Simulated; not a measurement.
# FeV, PBE +U with spin-orbit coupling: a self-consistent calculation at fixed positions

Program: an electronic-structure code (development build), plane waves with its own PAW datasets. The cell is a known structure type with other elements put in, at an estimated volume. It was generated, and needn't be a real material.

## Input

Lengths are in Å, energies in eV and positions fractional. Keys for the starting density, mixing and convergence are left out.

```yaml
crystal:
  lattice:
    - [2.795596, 0.0, 0.0]
    - [0.0, 2.795596, 0.0]
    - [0.0, 0.0, 2.795596]
  atoms:
    - { symbol: Fe, position: [0.0, 0.0, 0.0] }
    - { symbol: V, position: [0.5, 0.5, 0.5] }
kpoints:
  mp_grid: { grid: [6, 6, 6], shift: [0.0, 0.0, 0.0] }
magnetization:
  noncollinear: true
  spin_orbit: true
scf:
  occupations: { method: cold, width: 0.0635 }
hamiltonian:
  pseudopotentials: { kind: paw_fr }
  xc: pbe
  hubbard:
    projectors: all-electron-ortho-atomic
    sites: [{ species: Fe, l: d, u_eff: 5.08 }]
basis:
  ecutwfc: 420
```

## Result

- Free energy: -7388.5188 eV per cell, -3694.2594 eV per atom (its zero depends on the PAW datasets)
- Energy extrapolated to zero smearing: -7388.5185 eV per cell
- Valence electrons: 29
- k-points at the start of the run: 20
- Spin: spinor wavefunctions, with every site's spin moment under 0.01 μB

Electrons near each atom are the smooth valence density's integral over a sphere (radii in Å: Fe 1.40, V 1.40). The spheres may overlap, only waves up to 11 Å⁻¹ are summed, and the values aren't ionic charges.

| Atom | Electrons |
|---|---|
| Fe 1 | 16.47 |
| V 2 | 12.88 |

Eigenvalues of the Hubbard occupation matrices (spin and orbital together):

- Fe 1 3d: 0.44 0.44 0.44 0.44 0.87 0.87 0.88 0.88 0.88 0.88

Long-wave Fourier components of the smooth valence density, as its integral over the cell times exp(-iG·r), in electrons:

| h k l | d, Å | Re | Im |
|---|---|---|---|
| 0 0 1 | 2.796 | 3.10 | 0.00 |
| 0 1 0 | 2.796 | 3.10 | 0.00 |
| 1 0 0 | 2.796 | 3.10 | 0.00 |
| 0 1 1 | 1.977 | 13.8 | 0.00 |
| 0 1 -1 | 1.977 | 13.8 | 0.00 |
| 1 0 1 | 1.977 | 13.8 | 0.00 |
| 1 0 -1 | 1.977 | 13.8 | 0.00 |
| 1 1 0 | 1.977 | 13.8 | 0.00 |
| 1 -1 0 | 1.977 | 13.8 | 0.00 |
| 1 1 1 | 1.614 | 2.36 | 0.00 |
| 1 1 -1 | 1.614 | 2.36 | 0.00 |
| 1 -1 1 | 1.614 | 2.36 | 0.00 |
| 1 -1 -1 | 1.614 | 2.36 | 0.00 |
| 0 0 2 | 1.398 | 8.48 | 0.00 |

A later search on this cell and these settings reached a state 353 meV per atom lower, so the state above isn't the ground state.
